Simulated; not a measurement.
# I6PdRb2, PBEsol: a self-consistent calculation at fixed positions

Program: an electronic-structure code (development build), plane waves with its own PAW datasets. The cell is strained, with displaced atoms. It was generated, and needn't be a real material.

## Input

Lengths are in Å, energies in eV and positions fractional. Keys for the starting density, mixing and convergence are left out.

```yaml
crystal:
  lattice:
    - [-0.033045, 5.594237, 5.595228]
    - [5.629018, -0.003298, 5.565481]
    - [5.658077, 5.593549, -0.032356]
  atoms:
    - { symbol: I, position: [0.770828, 0.232001, 0.230976] }
    - { symbol: I, position: [0.227052, 0.757379, 0.263012] }
    - { symbol: I, position: [0.23694, 0.755684, 0.779343] }
    - { symbol: I, position: [0.776317, 0.232164, 0.760725] }
    - { symbol: I, position: [0.243206, 0.224128, 0.767502] }
    - { symbol: I, position: [0.78026, 0.742755, 0.259379] }
    - { symbol: Pd, position: [0.002826, 0.004842, 0.004948] }
    - { symbol: Rb, position: [0.253135, 0.249577, 0.269904] }
    - { symbol: Rb, position: [0.781258, 0.71326, 0.757503] }
kpoints:
  mp_grid: { grid: [3, 3, 3], shift: [0.5, 0.5, 0.5] }
magnetization:
  spin_polarized: false
scf:
  occupations: { method: fermi_dirac, width: 0.0274 }
  lower_state_search: "off"
hamiltonian:
  pseudopotentials: { kind: paw }
  xc: pbesol
total_charge: -1
basis:
  ecutwfc: 420
```

## Result

- Free energy: -57935.2107 eV per cell, -6437.2456 eV per atom (its zero depends on the PAW datasets)
- Energy extrapolated to zero smearing: -57935.2069 eV per cell
- Valence electrons: 139
- k-points at the start of the run: 14
- Spin: not polarised

Electrons near each atom are the smooth valence density's integral over a sphere (radii in Å: I 1.40, Pd 1.40, Rb 1.40). The spheres may overlap, only waves up to 11 Å⁻¹ are summed, and the values aren't ionic charges.

| Atom | Electrons |
|---|---|
| I 1 | 15.16 |
| I 2 | 15.13 |
| I 3 | 15.13 |
| I 4 | 15.14 |
| I 5 | 15.16 |
| I 6 | 15.13 |
| Pd 7 | 17.48 |
| Rb 8 | 7.44 |
| Rb 9 | 7.44 |

Long-wave Fourier components of the smooth valence density, as its integral over the cell times exp(-iG·r), in electrons:

| h k l | d, Å | Re | Im |
|---|---|---|---|
| 1 0 0 | 6.510 | 28.8 | -0.81 |
| 0 0 1 | 6.509 | 20.7 | -0.66 |
| 0 1 0 | 6.465 | 20.8 | -0.31 |
| 1 1 1 | 6.460 | 27.1 | -1.75 |
| 0 1 1 | 5.660 | 31.6 | -2.20 |
| 1 1 0 | 5.596 | 31.1 | -0.69 |
| 1 0 1 | 5.596 | 30.9 | -1.84 |
| 1 0 -1 | 4.002 | 0.51 | 1.05 |
| 1 -1 0 | 3.981 | 0.12 | -4.01 |
| 1 1 2 | 3.978 | 0.36 | -2.35 |
| 0 1 -1 | 3.958 | 0.20 | -3.32 |
| 1 2 1 | 3.958 | 0.64 | -3.27 |
| 2 1 1 | 3.956 | 1.33 | 0.15 |
| 1 -1 -1 | 3.417 | 10.3 | 1.08 |

This state isn't known to be the ground state.
